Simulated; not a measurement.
# RhY2In8, PBEsol: a self-consistent calculation at fixed positions

Program: an electronic-structure code (development build), plane waves with its own PAW datasets. The cell is a known structure type with other elements put in, at an estimated volume. It was generated, and needn't be a real material.

## Input

Lengths are in Å, energies in eV and positions fractional. Keys for the starting density, mixing and convergence are left out.

```yaml
crystal:
  lattice:
    - [4.689343, 0.0, 0.0]
    - [0.0, 4.689343, 0.0]
    - [0.0, 0.0, 12.321255]
  atoms:
    - { symbol: Rh, position: [0.0, 0.0, 0.0] }
    - { symbol: "Y", position: [0.0, 0.0, 0.30627] }
    - { symbol: "Y", position: [0.0, 0.0, 0.69373] }
    - { symbol: In, position: [0.5, 0.0, 0.5] }
    - { symbol: In, position: [0.0, 0.5, 0.5] }
    - { symbol: In, position: [0.5, 0.0, 0.11788] }
    - { symbol: In, position: [0.0, 0.5, 0.11788] }
    - { symbol: In, position: [0.5, 0.0, 0.88212] }
    - { symbol: In, position: [0.0, 0.5, 0.88212] }
    - { symbol: In, position: [0.5, 0.5, 0.30368] }
    - { symbol: In, position: [0.5, 0.5, 0.69632] }
kpoints:
  mp_grid: { grid: [4, 4, 2], shift: [0.5, 0.5, 0.5] }
magnetization:
  spin_polarized: false
scf:
  occupations: { method: cold, width: 0.0474 }
  lower_state_search: "off"
hamiltonian:
  pseudopotentials: { kind: paw }
  xc: pbesol
basis:
  ecutwfc: 420
```

## Result

- Free energy: -58137.1847 eV per cell, -5285.1986 eV per atom (its zero depends on the PAW datasets)
- Energy extrapolated to zero smearing: -58137.1853 eV per cell
- Valence electrons: 143
- k-points at the start of the run: 3
- Spin: not polarised

Electrons near each atom are the smooth valence density's integral over a sphere (radii in Å: Rh 1.40, Y 1.40, In 1.40). The spheres may overlap, only waves up to 11 Å⁻¹ are summed, and the values aren't ionic charges.

| Atom | Electrons |
|---|---|
| Rh 1 | 16.31 |
| Y 2 | 8.84 |
| Y 3 | 8.84 |
| In 4 | 11.42 |
| In 5 | 11.42 |
| In 6 | 11.51 |
| In 7 | 11.51 |
| In 8 | 11.51 |
| In 9 | 11.51 |
| In 10 | 11.45 |
| In 11 | 11.45 |

Long-wave Fourier components of the smooth valence density, as its integral over the cell times exp(-iG·r), in electrons:

| h k l | d, Å | Re | Im |
|---|---|---|---|
| 0 0 1 | 12.321 | 12.9 | 0.00 |
| 0 0 2 | 6.161 | 10.5 | 0.00 |
| 0 1 0 | 4.689 | 9.27 | 0.00 |
| 1 0 0 | 4.689 | 9.27 | 0.00 |
| 0 1 1 | 4.383 | 15.0 | 0.00 |
| 0 1 -1 | 4.383 | 15.0 | 0.00 |
| 1 0 1 | 4.383 | 15.0 | 0.00 |
| 1 0 -1 | 4.383 | 15.0 | 0.00 |
| 0 0 3 | 4.107 | -0.25 | 0.00 |
| 0 1 2 | 3.731 | 16.7 | 0.00 |
| 0 1 -2 | 3.731 | 16.7 | 0.00 |
| 1 0 2 | 3.731 | 16.7 | 0.00 |
| 1 0 -2 | 3.731 | 16.7 | 0.00 |
| 1 1 0 | 3.316 | -9.72 | 0.00 |

This state isn't known to be the ground state.
